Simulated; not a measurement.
# Ag2K4F8, a composed functional: a self-consistent calculation at fixed positions

Program: an electronic-structure code (development build), plane waves with its own PAW datasets. The cell matches entry 7200988 of the Crystallography Open Database, at 1.027 times its volume per atom.

## Input

Lengths are in Å, energies in eV and positions fractional. Keys for the starting density, mixing and convergence are left out.

```yaml
crystal:
  lattice:
    - [6.23751, 0.0, 0.0]
    - [3.118755, -6.372714, 0.0]
    - [0.0, 0.0, -6.493791]
  atoms:
    - { symbol: Ag, position: [0.5, 0.0, 0.5] }
    - { symbol: Ag, position: [0.0, 0.0, 0.0] }
    - { symbol: K, position: [0.14307, 0.71386, 0.481] }
    - { symbol: K, position: [0.35693, 0.28614, 0.981] }
    - { symbol: K, position: [0.85693, 0.28614, 0.519] }
    - { symbol: K, position: [0.64307, 0.71386, 0.019] }
    - { symbol: F, position: [0.6611, 0.6778, 0.4301] }
    - { symbol: F, position: [0.8389, 0.3222, 0.9301] }
    - { symbol: F, position: [0.3389, 0.3222, 0.5699] }
    - { symbol: F, position: [0.1611, 0.6778, 0.0699] }
    - { symbol: F, position: [0.2782, 0.9436, 0.75] }
    - { symbol: F, position: [0.2218, 0.0564, 0.25] }
    - { symbol: F, position: [0.7218, 0.0564, 0.25] }
    - { symbol: F, position: [0.7782, 0.9436, 0.75] }
kpoints:
  mp_grid: { grid: [3, 3, 3], shift: [0.0, 0.0, 0.0] }
magnetization:
  spin_polarized: false
scf:
  occupations: { method: fermi_dirac, width: 0.0784 }
  lower_state_search: "off"
hamiltonian:
  pseudopotentials: { kind: paw }
  xc: { exchange: r2scan, correlation: pbe }
basis:
  ecutwfc: 500
```

## Result

- Free energy: -27863.8463 eV per cell, -1990.2747 eV per atom (its zero depends on the PAW datasets)
- Energy extrapolated to zero smearing: -27863.7815 eV per cell
- Valence electrons: 130
- k-points at the start of the run: 8
- Spin: not polarised

Electrons near each atom are the smooth valence density's integral over a sphere (radii in Å: Ag 1.40, K 1.40, F 0.96). The spheres may overlap, only waves up to 11 Å⁻¹ are summed, and the values aren't ionic charges.

| Atom | Electrons |
|---|---|
| Ag 1 | 17.91 |
| Ag 2 | 17.91 |
| K 3 | 7.83 |
| K 4 | 7.83 |
| K 5 | 7.83 |
| K 6 | 7.83 |
| F 7 | 6.72 |
| F 8 | 6.72 |
| F 9 | 6.72 |
| F 10 | 6.72 |
| F 11 | 6.70 |
| F 12 | 6.70 |
| F 13 | 6.70 |
| F 14 | 6.70 |

Long-wave Fourier components of the smooth valence density, as its integral over the cell times exp(-iG·r), in electrons:

| h k l | d, Å | Re | Im |
|---|---|---|---|
| 0 1 0 | 6.373 | 40.8 | 0.00 |
| 0 1 1 | 4.548 | 4.04 | 0.00 |
| 0 1 -1 | 4.548 | -4.04 | 0.00 |
| 1 0 1 | 4.242 | 26.4 | 0.00 |
| 1 0 -1 | 4.242 | 26.4 | 0.00 |
| 1 1 1 | 4.242 | 26.4 | 0.00 |
| 1 1 -1 | 4.242 | 26.4 | 0.00 |
| 0 0 2 | 3.247 | 39.1 | 0.00 |
| 0 2 0 | 3.186 | 10.1 | 0.00 |
| 2 1 0 | 3.119 | 46.8 | 0.00 |
| 1 2 1 | 3.089 | 23.9 | 0.00 |
| 1 2 -1 | 3.089 | 23.9 | 0.00 |
| 1 -1 1 | 3.089 | 23.9 | 0.00 |
| 1 -1 -1 | 3.089 | 23.9 | 0.00 |

This state isn't known to be the ground state.
